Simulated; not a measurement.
# Cl6Si2, PBE0: a self-consistent calculation at fixed positions

Program: an electronic-structure code (development build), plane waves with its own PAW datasets. The cell is a known structure type with other elements put in, then strained and with its atoms displaced. It was generated, and needn't be a real material.

## Input

Lengths are in Å, energies in eV and positions fractional. Keys for the starting density, mixing and convergence are left out.

```yaml
crystal:
  lattice:
    - [3.115649, 5.354909, 0.010114]
    - [3.105946, -5.349282, 0.005493]
    - [2.216182, -0.000856, -6.6844]
  atoms:
    - { symbol: Cl, position: [0.71736, 0.713008, 0.746548] }
    - { symbol: Cl, position: [0.249365, 0.233655, 0.278849] }
    - { symbol: Cl, position: [0.425413, 0.117637, 0.788219] }
    - { symbol: Cl, position: [0.89388, 0.57635, 0.226243] }
    - { symbol: Cl, position: [0.575451, 0.915508, 0.213429] }
    - { symbol: Cl, position: [0.09064, 0.402939, 0.765798] }
    - { symbol: Si, position: [0.470458, 0.468096, 0.646457] }
    - { symbol: Si, position: [0.586907, 0.536269, 0.341272] }
kpoints:
  mp_grid: { grid: [2, 2, 2], shift: [0, 0, 0] }
magnetization:
  spin_polarized: false
scf:
  occupations: { method: fermi_dirac, width: 0.016 }
hamiltonian:
  pseudopotentials: { kind: paw }
  xc: pbe0
basis:
  ecutwfc: 420
```

## Result

The hybrid ran on the mesh above. Its free energy and density were then corrected to a 4×4×3 mesh, by adding the change that a PBE run showed between the two meshes.

- Free energy: -7761.9263 eV per cell, -970.2408 eV per atom (its zero depends on the PAW datasets)
- Valence electrons: 50
- k-points at the start of the run: 8
- Spin: not polarised

Electrons near each atom are the smooth valence density's integral over a sphere (radii in Å: Cl 1.28, Si 1.40). The spheres may overlap, only waves up to 11 Å⁻¹ are summed, and the values aren't ionic charges.

| Atom | Electrons |
|---|---|
| Cl 1 | 6.43 |
| Cl 2 | 6.22 |
| Cl 3 | 6.28 |
| Cl 4 | 6.44 |
| Cl 5 | 6.14 |
| Cl 6 | 6.22 |
| Si 7 | 4.53 |
| Si 8 | 4.35 |

Long-wave Fourier components of the smooth valence density, as its integral over the cell times exp(-iG·r), in electrons:

| h k l | d, Å | Re | Im |
|---|---|---|---|
| 0 0 1 | 6.690 | -0.30 | 0.03 |
| 1 -1 0 | 5.352 | 6.56 | -1.80 |
| 1 0 0 | 5.178 | -6.52 | 1.03 |
| 0 1 0 | 5.170 | -5.87 | -1.72 |
| 1 0 1 | 4.775 | 2.91 | -0.17 |
| 0 1 1 | 4.771 | 5.30 | -1.49 |
| 1 -1 -1 | 4.181 | -3.41 | -0.94 |
| 1 -1 1 | 4.178 | -5.68 | 1.20 |
| 1 0 -1 | 3.642 | -0.51 | 1.23 |
| 0 1 -1 | 3.637 | 0.88 | 2.23 |
| 0 0 2 | 3.345 | -23.3 | 0.85 |
| 1 0 2 | 3.242 | 5.09 | -0.70 |
| 0 1 2 | 3.242 | 6.20 | 1.21 |
| 1 1 1 | 3.082 | -4.27 | 0.91 |

This state isn't known to be the ground state.
